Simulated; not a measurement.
# Ga2O6La2, a composed functional: a self-consistent calculation at fixed positions

Program: an electronic-structure code (development build), plane waves with its own PAW datasets. The cell is strained, with displaced atoms. It was generated, and needn't be a real material.

## Input

Lengths are in Å, energies in eV and positions fractional. Keys for the starting density, mixing and convergence are left out.

```yaml
crystal:
  lattice:
    - [2.821089, 1.65309, 4.556405]
    - [-2.792221, 1.620688, 4.550116]
    - [-0.013627, -3.258502, 4.547805]
  atoms:
    - { symbol: Ga, position: [0.980142, 0.044485, 0.991062] }
    - { symbol: Ga, position: [0.501425, 0.534049, 0.443198] }
    - { symbol: O, position: [0.834197, 0.663905, 0.2369] }
    - { symbol: O, position: [0.263225, 0.792269, 0.675684] }
    - { symbol: O, position: [0.72963, 0.212751, 0.832601] }
    - { symbol: O, position: [0.200798, 0.275095, 0.755122] }
    - { symbol: O, position: [0.77529, 0.183664, 0.324176] }
    - { symbol: O, position: [0.302519, 0.776094, 0.219006] }
    - { symbol: La, position: [0.271584, 0.23214, 0.217752] }
    - { symbol: La, position: [0.775066, 0.741727, 0.727394] }
kpoints:
  mp_grid: { grid: [4, 4, 4], shift: [0.0, 0.5, 0.0] }
magnetization:
  spin_polarized: false
scf:
  occupations: { method: fermi_dirac }
  lower_state_search: "off"
hamiltonian:
  pseudopotentials: { kind: paw }
  xc: { exchange: b88, correlation: lyp }
basis:
  ecutwfc: 420
```

## Result

- Free energy: -23549.2803 eV per cell, -2354.9280 eV per atom (its zero depends on the PAW datasets)
- Energy extrapolated to zero smearing: -23549.2803 eV per cell
- Valence electrons: 84
- k-points at the start of the run: 32
- Spin: not polarised

Electrons near each atom are the smooth valence density's integral over a sphere (radii in Å: Ga 1.40, O 0.95, La 1.40). The spheres may overlap, only waves up to 11 Å⁻¹ are summed, and the values aren't ionic charges.

| Atom | Electrons |
|---|---|
| Ga 1 | 13.64 |
| Ga 2 | 13.35 |
| O 3 | 5.71 |
| O 4 | 5.69 |
| O 5 | 5.86 |
| O 6 | 5.75 |
| O 7 | 5.76 |
| O 8 | 5.84 |
| La 9 | 8.21 |
| La 10 | 8.12 |

Long-wave Fourier components of the smooth valence density, as the integral over the cell of the density times exp(-iG·r), in electrons:

| h k l | d, Å | Re | Im |
|---|---|---|---|
| 1 0 0 | 4.611 | 2.44 | 1.07 |
| 0 0 1 | 4.605 | 0.54 | -3.63 |
| 0 1 0 | 4.565 | 2.37 | -1.01 |
| 1 1 1 | 4.551 | -3.31 | -2.18 |
| 1 1 0 | 3.982 | 17.3 | -5.00 |
| 0 1 1 | 3.972 | 17.9 | -3.82 |
| 1 0 1 | 3.953 | 16.6 | 5.76 |
| 1 0 -1 | 2.836 | 15.4 | -2.34 |
| 0 1 -1 | 2.807 | 13.1 | -10.6 |
| 1 -1 0 | 2.807 | 12.8 | 4.51 |
| 2 1 1 | 2.804 | 17.0 | 2.37 |
| 1 1 2 | 2.797 | 17.0 | 10.4 |
| 1 2 1 | 2.789 | 15.5 | -6.87 |
| 1 1 -1 | 2.410 | 0.28 | 3.44 |

This state isn't known to be the ground state.
